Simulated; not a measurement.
# B3N6LiHo4, a composed functional: a self-consistent calculation at fixed positions

Program: an electronic-structure code (development build), plane waves with its own PAW datasets. The cell is a slab in vacuum. It was generated, and needn't be a real material.

## Input

Lengths are in Å, energies in eV and positions fractional. Keys for the starting density, mixing and convergence are left out.

```yaml
crystal:
  lattice:
    - [5.970247, 0.0, 0.0]
    - [-1.96162, -5.84796, 0.0]
    - [0.0, 0.0, 13.150215]
  atoms:
    - { symbol: B, position: [0.833331, 0.176482, 0.129841] }
    - { symbol: B, position: [0.077001, 0.919683, 0.326771] }
    - { symbol: B, position: [0.318878, 0.671837, 0.132137] }
    - { symbol: "N", position: [0.923996, 0.061876, 0.067389] }
    - { symbol: "N", position: [0.892253, 0.747006, 0.328072] }
    - { symbol: "N", position: [0.755191, 0.26795, 0.208723] }
    - { symbol: "N", position: [0.292116, 0.105147, 0.316568] }
    - { symbol: "N", position: [0.245345, 0.773509, 0.059803] }
    - { symbol: "N", position: [0.415475, 0.585224, 0.195989] }
    - { symbol: Li, position: [0.585493, 0.406469, 0.320244] }
    - { symbol: Ho, position: [0.336417, 0.176525, 0.133317] }
    - { symbol: Ho, position: [0.117581, 0.429439, 0.32266] }
    - { symbol: Ho, position: [0.610831, 0.908792, 0.329531] }
    - { symbol: Ho, position: [0.846184, 0.669012, 0.132965] }
kpoints:
  mp_grid: { grid: [3, 3, 1], shift: [0.5, 0.5, 0.0] }
magnetization:
  spin_polarized: false
scf:
  occupations: { method: fermi_dirac, width: 0.044 }
  lower_state_search: "off"
hamiltonian:
  pseudopotentials: { kind: paw }
  xc: { exchange: { rpw86: 0.42, pbe: 0.58 }, correlation: pbe }
basis:
  ecutwfc: 420
```

## Result

- Free energy: -48380.1905 eV per cell, -3455.7279 eV per atom (its zero depends on the PAW datasets)
- Energy extrapolated to zero smearing: -48379.8030 eV per cell
- Valence electrons: 126
- k-points at the start of the run: 5
- Spin: not polarised

Electrons near each atom are the smooth valence density's integral over a sphere (radii in Å: B 1.15, N 1.02, Li 1.40, Ho 1.40). The spheres may overlap, only waves up to 11 Å⁻¹ are summed, and the values aren't ionic charges.

| Atom | Electrons |
|---|---|
| B 1 | 4.59 |
| B 2 | 4.42 |
| B 3 | 5.08 |
| N 4 | 5.05 |
| N 5 | 5.23 |
| N 6 | 5.14 |
| N 7 | 5.00 |
| N 8 | 5.07 |
| N 9 | 5.29 |
| Li 10 | 3.01 |
| Ho 11 | 18.94 |
| Ho 12 | 19.00 |
| Ho 13 | 19.04 |
| Ho 14 | 18.94 |

Long-wave Fourier components of the smooth valence density, as its integral over the cell times exp(-iG·r), in electrons:

| h k l | d, Å | Re | Im |
|---|---|---|---|
| 0 0 1 | 13.150 | 17.7 | -97.8 |
| 0 0 2 | 6.575 | -35.9 | -12.1 |
| 0 1 0 | 5.848 | 2.30 | 3.91 |
| 1 0 0 | 5.660 | 3.52 | -3.04 |
| 0 1 1 | 5.343 | 2.42 | 0.90 |
| 0 1 -1 | 5.343 | -0.06 | -1.10 |
| 1 0 1 | 5.199 | 1.85 | -2.87 |
| 1 0 -1 | 5.199 | 4.19 | -1.62 |
| 1 -1 0 | 4.924 | 5.59 | 0.61 |
| 1 -1 1 | 4.612 | 12.7 | -26.9 |
| 1 -1 -1 | 4.612 | 6.68 | -19.6 |
| 0 0 3 | 4.383 | 12.0 | -17.3 |
| 0 1 2 | 4.370 | 3.56 | 5.63 |
| 0 1 -2 | 4.370 | 9.19 | 1.18 |

This state isn't known to be the ground state.
